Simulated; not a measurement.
# Sn4F10O2, a composed functional: a self-consistent calculation at fixed positions

Program: an electronic-structure code (development build), plane waves with its own PAW datasets. The cell is a known structure type with other elements put in, at an estimated volume, with no exact symmetry. It was generated, and needn't be a real material.

## Input

Lengths are in Å, energies in eV and positions fractional. Keys for the starting density, mixing and convergence are left out.

```yaml
crystal:
  lattice:
    - [4.60668249, 3.19236219, 0.10178405]
    - [4.49631464, -3.04017673, 0.06481254]
    - [-1.04211104, -3.1720276, -7.29053794]
  atoms:
    - { symbol: Sn, position: [0.683823, 0.03611, 0.668083] }
    - { symbol: Sn, position: [0.297102, 0.968951, 0.337005] }
    - { symbol: Sn, position: [0.998628, 0.510186, 0.509234] }
    - { symbol: Sn, position: [0.506736, 0.493798, 0.002884] }
    - { symbol: F, position: [0.77933, 0.270733, 0.507387] }
    - { symbol: F, position: [0.212738, 0.728986, 0.489041] }
    - { symbol: F, position: [0.142552, 0.393872, 0.755412] }
    - { symbol: F, position: [0.833388, 0.605593, 0.23726] }
    - { symbol: F, position: [0.120043, 0.872745, 0.800311] }
    - { symbol: F, position: [0.327606, 0.708118, 0.190082] }
    - { symbol: F, position: [0.937228, 0.106218, 0.196888] }
    - { symbol: F, position: [0.639549, 0.291278, 0.783075] }
    - { symbol: F, position: [0.654005, 0.811665, 0.85844] }
    - { symbol: F, position: [0.337124, 0.221292, 0.147952] }
    - { symbol: O, position: [0.698825, 0.77999, 0.512841] }
    - { symbol: O, position: [0.289185, 0.207646, 0.502137] }
kpoints:
  mp_grid: { grid: [4, 4, 3], shift: [0.0, 0.5, 0.5] }
magnetization:
  spin_polarized: false
scf:
  occupations: { method: fermi_dirac }
  lower_state_search: "off"
hamiltonian:
  pseudopotentials: { kind: paw }
  xc: { exchange: b88, correlation: lda }
basis:
  ecutwfc: 420
```

## Result

- Free energy: -33746.5156 eV per cell, -2109.1572 eV per atom (its zero depends on the PAW datasets)
- Energy extrapolated to zero smearing: -33746.5156 eV per cell
- Valence electrons: 138
- k-points at the start of the run: 24
- Spin: not polarised

Electrons near each atom are the smooth valence density's integral over a sphere (radii in Å: Sn 1.40, F 0.96, O 0.95). The spheres may overlap, only waves up to 11 Å⁻¹ are summed, and the values aren't ionic charges.

| Atom | Electrons |
|---|---|
| Sn 1 | 13.53 |
| Sn 2 | 13.52 |
| Sn 3 | 13.72 |
| Sn 4 | 11.96 |
| F 5 | 6.81 |
| F 6 | 6.84 |
| F 7 | 6.86 |
| F 8 | 6.77 |
| F 9 | 6.75 |
| F 10 | 6.80 |
| F 11 | 6.90 |
| F 12 | 6.91 |
| F 13 | 6.77 |
| F 14 | 6.73 |
| O 15 | 6.02 |
| O 16 | 6.02 |

Long-wave Fourier components of the smooth valence density, as its integral over the cell times exp(-iG·r), in electrons:

| h k l | d, Å | Re | Im |
|---|---|---|---|
| 0 0 1 | 7.253 | -19.8 | 1.27 |
| 1 0 -1 | 5.054 | 0.10 | 1.80 |
| 0 1 0 | 4.883 | -0.07 | 0.23 |
| 1 0 0 | 4.751 | -4.10 | -2.29 |
| 0 1 1 | 4.655 | -1.54 | 0.51 |
| 1 1 0 | 4.497 | -1.56 | -0.30 |
| 1 1 -1 | 4.113 | 42.3 | 2.55 |
| 1 0 -2 | 3.726 | -11.7 | 1.88 |
| 0 1 -1 | 3.633 | -11.8 | 0.05 |
| 0 0 2 | 3.626 | -2.98 | -4.08 |
| 1 1 1 | 3.585 | -3.76 | -2.00 |
| 1 0 1 | 3.381 | -32.8 | -2.38 |
| 0 1 2 | 3.364 | -33.4 | 4.41 |
| 1 -1 -1 | 3.115 | 39.2 | 6.24 |

This state isn't known to be the ground state.
